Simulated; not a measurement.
# Cu4Se2, PBE: a self-consistent calculation at fixed positions

Program: an electronic-structure code (development build), plane waves with its own PAW datasets. The cell is strained, with displaced atoms. It was generated, and needn't be a real material.

## Input

Lengths are in Å, energies in eV and positions fractional. Keys for the starting density, mixing and convergence are left out.

```yaml
crystal:
  lattice:
    - [-2.857069, 0.008599, 2.94631]
    - [2.8245, 0.033148, 2.913741]
    - [0.024549, 5.82475, 0.041748]
  atoms:
    - { symbol: Cu, position: [0.919975, 0.526046, 0.248817] }
    - { symbol: Cu, position: [0.483627, 0.033331, 0.74875] }
    - { symbol: Cu, position: [0.977257, 0.011927, 0.470571] }
    - { symbol: Cu, position: [0.492857, 0.552313, 0.000345] }
    - { symbol: Se, position: [0.024166, 0.953674, 0.986905] }
    - { symbol: Se, position: [0.466855, 0.555477, 0.527635] }
kpoints:
  mp_grid: { grid: [5, 5, 3], shift: [0.5, 0.0, 0.5] }
magnetization:
  spin_polarized: false
scf:
  occupations: { method: fermi_dirac }
  lower_state_search: "off"
hamiltonian:
  pseudopotentials: { kind: paw }
  xc: pbe
basis:
  ecutwfc: 420
```

## Result

- Free energy: -37438.1018 eV per cell, -6239.6836 eV per atom (its zero depends on the PAW datasets)
- Energy extrapolated to zero smearing: -37438.0899 eV per cell
- Valence electrons: 108
- k-points at the start of the run: 38
- Spin: not polarised

Electrons near each atom are the smooth valence density's integral over a sphere (radii in Å: Cu 1.40, Se 1.40). The spheres may overlap, only waves up to 11 Å⁻¹ are summed, and the values aren't ionic charges.

| Atom | Electrons |
|---|---|
| Cu 1 | 18.76 |
| Cu 2 | 18.86 |
| Cu 3 | 18.40 |
| Cu 4 | 18.54 |
| Se 5 | 15.15 |
| Se 6 | 15.07 |

Long-wave Fourier components of the smooth valence density, as its integral over the cell times exp(-iG·r), in electrons:

| h k l | d, Å | Re | Im |
|---|---|---|---|
| 0 0 1 | 5.824 | 0.47 | 0.35 |
| 1 0 0 | 4.102 | -1.95 | 3.22 |
| 0 1 0 | 4.056 | 0.92 | 11.3 |
| 1 0 1 | 3.360 | 2.62 | -34.4 |
| 0 1 1 | 3.354 | -3.31 | 31.7 |
| 1 0 -1 | 3.348 | -17.1 | 30.1 |
| 0 1 -1 | 3.303 | -12.3 | -20.5 |
| 1 1 0 | 2.930 | 21.5 | -6.36 |
| 0 0 2 | 2.912 | 19.6 | 2.83 |
| 1 -1 0 | 2.841 | 20.8 | -3.84 |
| 1 1 1 | 2.632 | -5.84 | -2.85 |
| 1 1 -1 | 2.602 | 5.48 | -1.33 |
| 1 -1 -1 | 2.562 | 4.46 | -4.60 |
| 1 -1 1 | 2.544 | -3.94 | -9.65 |

This state isn't known to be the ground state.
